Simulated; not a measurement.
# Y2N2, Hartree-Fock: a self-consistent calculation at fixed positions

Program: an electronic-structure code (development build), plane waves with its own PAW datasets. The cell is strained, with displaced atoms. It was generated, and needn't be a real material.

## Input

Lengths are in Å, energies in eV and positions fractional. Keys for the starting density, mixing and convergence are left out.

```yaml
crystal:
  lattice:
    - [-2.407462, -0.025132, 2.410706]
    - [2.428181, 0.038024, 2.431424]
    - [0.063156, 4.865964, 0.012892]
  atoms:
    - { symbol: "Y", position: [0.026052, 0.991408, 0.98058] }
    - { symbol: "Y", position: [0.446977, 0.483071, 0.525988] }
    - { symbol: "N", position: [0.944449, 0.917912, 0.550588] }
    - { symbol: "N", position: [0.511493, 0.46823, 0.980322] }
kpoints:
  mp_grid: { grid: [3, 3, 2], shift: [0, 0, 0] }
magnetization:
  spin_polarized: false
scf:
  occupations: { method: fermi_dirac }
hamiltonian:
  pseudopotentials: { kind: paw }
  xc: hf
basis:
  ecutwfc: 420
```

## Result

The hybrid ran on the mesh above. Its free energy and density were then corrected to a 5×5×4 mesh, by adding the change that a PBE run showed between the two meshes.

- Free energy: -8370.4469 eV per cell, -2092.6117 eV per atom (its zero depends on the PAW datasets)
- Valence electrons: 32
- k-points at the start of the run: 10
- Spin: not polarised

Electrons near each atom are the smooth valence density's integral over a sphere (radii in Å: Y 1.40, N 1.02). The spheres may overlap, only waves up to 11 Å⁻¹ are summed, and the values aren't ionic charges.

| Atom | Electrons |
|---|---|
| Y 1 | 9.06 |
| Y 2 | 9.03 |
| N 3 | 5.10 |
| N 4 | 5.06 |

Long-wave Fourier components of the smooth valence density, as its integral over the cell times exp(-iG·r), in electrons:

| h k l | d, Å | Re | Im |
|---|---|---|---|
| 0 0 1 | 4.865 | 0.27 | 4.29 |
| 0 1 0 | 3.436 | -0.43 | 0.90 |
| 1 0 0 | 3.407 | 0.03 | -1.24 |
| 0 1 1 | 2.836 | 3.01 | -1.21 |
| 1 0 -1 | 2.810 | 2.81 | -0.53 |
| 0 1 -1 | 2.777 | 3.71 | -1.84 |
| 1 0 1 | 2.771 | 2.68 | 0.33 |
| 0 0 2 | 2.432 | 12.9 | -1.36 |
| 1 1 0 | 2.421 | 12.4 | 3.93 |
| 1 -1 0 | 2.417 | 13.5 | -1.27 |
| 1 -1 -1 | 2.187 | -0.12 | -3.66 |
| 1 1 1 | 2.172 | 0.39 | -1.58 |
| 1 1 -1 | 2.163 | 2.00 | -4.85 |
| 1 -1 1 | 2.143 | 0.24 | 0.22 |

This state isn't known to be the ground state.
